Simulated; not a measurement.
# SrSn3, BLYP: a self-consistent calculation at fixed positions

Program: an electronic-structure code (development build), plane waves with its own PAW datasets. The cell is a known structure type with other elements put in, at an estimated volume. It was generated, and needn't be a real material.

## Input

Lengths are in Å, energies in eV and positions fractional. Keys for the starting density, mixing and convergence are left out.

```yaml
crystal:
  lattice:
    - [4.698934, 0.0, 0.0]
    - [0.0, 4.698934, 0.0]
    - [0.0, 0.0, 4.698934]
  atoms:
    - { symbol: Sr, position: [0.0, 0.0, 0.0] }
    - { symbol: Sn, position: [0.0, 0.5, 0.5] }
    - { symbol: Sn, position: [0.5, 0.0, 0.5] }
    - { symbol: Sn, position: [0.5, 0.5, 0.0] }
kpoints:
  mp_grid: { grid: [4, 4, 4], shift: [0.0, 0.0, 0.0] }
magnetization:
  spin_polarized: false
scf:
  occupations: { method: fermi_dirac }
  lower_state_search: "off"
hamiltonian:
  pseudopotentials: { kind: paw }
  xc: blyp
basis:
  ecutwfc: 420
```

## Result

- Free energy: -21678.9523 eV per cell, -5419.7381 eV per atom (its zero depends on the PAW datasets)
- Energy extrapolated to zero smearing: -21678.9046 eV per cell
- Valence electrons: 52
- k-points at the start of the run: 10
- Spin: not polarised

Electrons near each atom are the smooth valence density's integral over a sphere (radii in Å: Sr 1.40, Sn 1.40). The spheres may overlap, only waves up to 11 Å⁻¹ are summed, and the values aren't ionic charges.

| Atom | Electrons |
|---|---|
| Sr 1 | 8.20 |
| Sn 2 | 12.28 |
| Sn 3 | 12.28 |
| Sn 4 | 12.28 |

Long-wave Fourier components of the smooth valence density, as the integral over the cell of the density times exp(-iG·r), in electrons:

| h k l | d, Å | Re | Im |
|---|---|---|---|
| 0 0 1 | 4.699 | -3.96 | 0.00 |
| 0 1 0 | 4.699 | -3.96 | 0.00 |
| 1 0 0 | 4.699 | -3.96 | 0.00 |
| 0 1 1 | 3.323 | -3.73 | 0.00 |
| 0 1 -1 | 3.323 | -3.73 | 0.00 |
| 1 0 1 | 3.323 | -3.73 | 0.00 |
| 1 0 -1 | 3.323 | -3.73 | 0.00 |
| 1 1 0 | 3.323 | -3.73 | 0.00 |
| 1 -1 0 | 3.323 | -3.73 | 0.00 |
| 1 1 1 | 2.713 | 26.3 | 0.00 |
| 1 1 -1 | 2.713 | 26.3 | 0.00 |
| 1 -1 1 | 2.713 | 26.3 | 0.00 |
| 1 -1 -1 | 2.713 | 26.3 | 0.00 |
| 0 0 2 | 2.349 | 22.3 | 0.00 |

This state isn't known to be the ground state.
